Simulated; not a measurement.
# In2Ge4Pr4, PBE: a self-consistent calculation at fixed positions

Program: an electronic-structure code (development build), plane waves with its own PAW datasets. The cell is strained, with displaced atoms. It was generated, and needn't be a real material.

## Input

Lengths are in Å, energies in eV and positions fractional. Keys for the starting density, mixing and convergence are left out.

```yaml
crystal:
  lattice:
    - [7.3309, 0.219807, 0.073288]
    - [0.219807, 7.771228, -0.35553]
    - [0.042297, -0.205185, 4.642412]
  atoms:
    - { symbol: In, position: [0.995342, 0.990689, 0.007] }
    - { symbol: In, position: [0.496838, 0.49046, 0.002045] }
    - { symbol: Ge, position: [0.388191, 0.878813, 0.994164] }
    - { symbol: Ge, position: [0.11185, 0.385576, 0.99773] }
    - { symbol: Ge, position: [0.611256, 0.114654, 0.969904] }
    - { symbol: Ge, position: [0.873451, 0.611243, 0.005457] }
    - { symbol: Pr, position: [0.178155, 0.682335, 0.486349], spin: 2.0 }
    - { symbol: Pr, position: [0.310861, 0.181455, 0.499878], spin: 2.0 }
    - { symbol: Pr, position: [0.815738, 0.321047, 0.500514], spin: 2.0 }
    - { symbol: Pr, position: [0.676737, 0.825026, 0.50592], spin: 2.0 }
kpoints:
  mp_grid: { grid: [3, 3, 4], shift: [0.5, 0.0, 0.5] }
magnetization:
  spin_polarized: true
scf:
  occupations: { method: methfessel_paxton, width: 0.0433 }
hamiltonian:
  pseudopotentials: { kind: paw }
  xc: pbe
basis:
  ecutwfc: 420
```

## Result

- Free energy: -56119.9220 eV per cell, -5611.9922 eV per atom (its zero depends on the PAW datasets)
- Energy extrapolated to zero smearing: -56119.9222 eV per cell
- Valence electrons: 134
- k-points at the start of the run: 18
- Spin: collinear
- Total spin moment of the cell: about 9.6 μB

Electrons near each atom are the smooth valence density's integral over a sphere (radii in Å: In 1.40, Ge 1.40, Pr 1.40). The spheres may overlap, only waves up to 11 Å⁻¹ are summed, and the values aren't ionic charges. The spin moments are the program's own, from other spheres that don't overlap.

| Atom | Electrons | Spin moment, μB |
|---|---|---|
| In 1 | 11.42 | 0.00 |
| In 2 | 11.43 | 0.00 |
| Ge 3 | 12.95 | -0.02 |
| Ge 4 | 13.01 | -0.02 |
| Ge 5 | 12.98 | -0.02 |
| Ge 6 | 13.00 | -0.02 |
| Pr 7 | 10.42 | 2.24 |
| Pr 8 | 10.44 | 2.20 |
| Pr 9 | 10.42 | 2.24 |
| Pr 10 | 10.45 | 2.17 |

Long-wave Fourier components of the smooth valence density, as its integral over the cell times exp(-iG·r), in electrons:

| h k l | d, Å | Re | Im |
|---|---|---|---|
| 0 1 0 | 7.737 | -0.25 | 0.08 |
| 1 0 0 | 7.320 | -0.63 | 0.79 |
| 1 1 0 | 5.483 | -13.2 | 0.10 |
| 1 -1 0 | 5.166 | -12.7 | -0.20 |
| 0 0 1 | 4.627 | 31.8 | 1.44 |
| 0 1 -1 | 4.140 | -2.79 | -1.81 |
| 1 0 1 | 3.953 | -2.31 | -1.99 |
| 1 0 -1 | 3.871 | 0.87 | 3.50 |
| 0 2 0 | 3.869 | 4.45 | 2.92 |
| 0 1 1 | 3.822 | 0.95 | 2.49 |
| 2 0 0 | 3.660 | 4.13 | -0.08 |
| 1 1 -1 | 3.621 | -0.53 | 1.49 |
| 1 -1 1 | 3.587 | -1.82 | -2.54 |
| 1 2 0 | 3.508 | 9.22 | 1.71 |

This state isn't known to be the ground state. An open f shell has many self-consistent states, and a run often ends in a higher one.
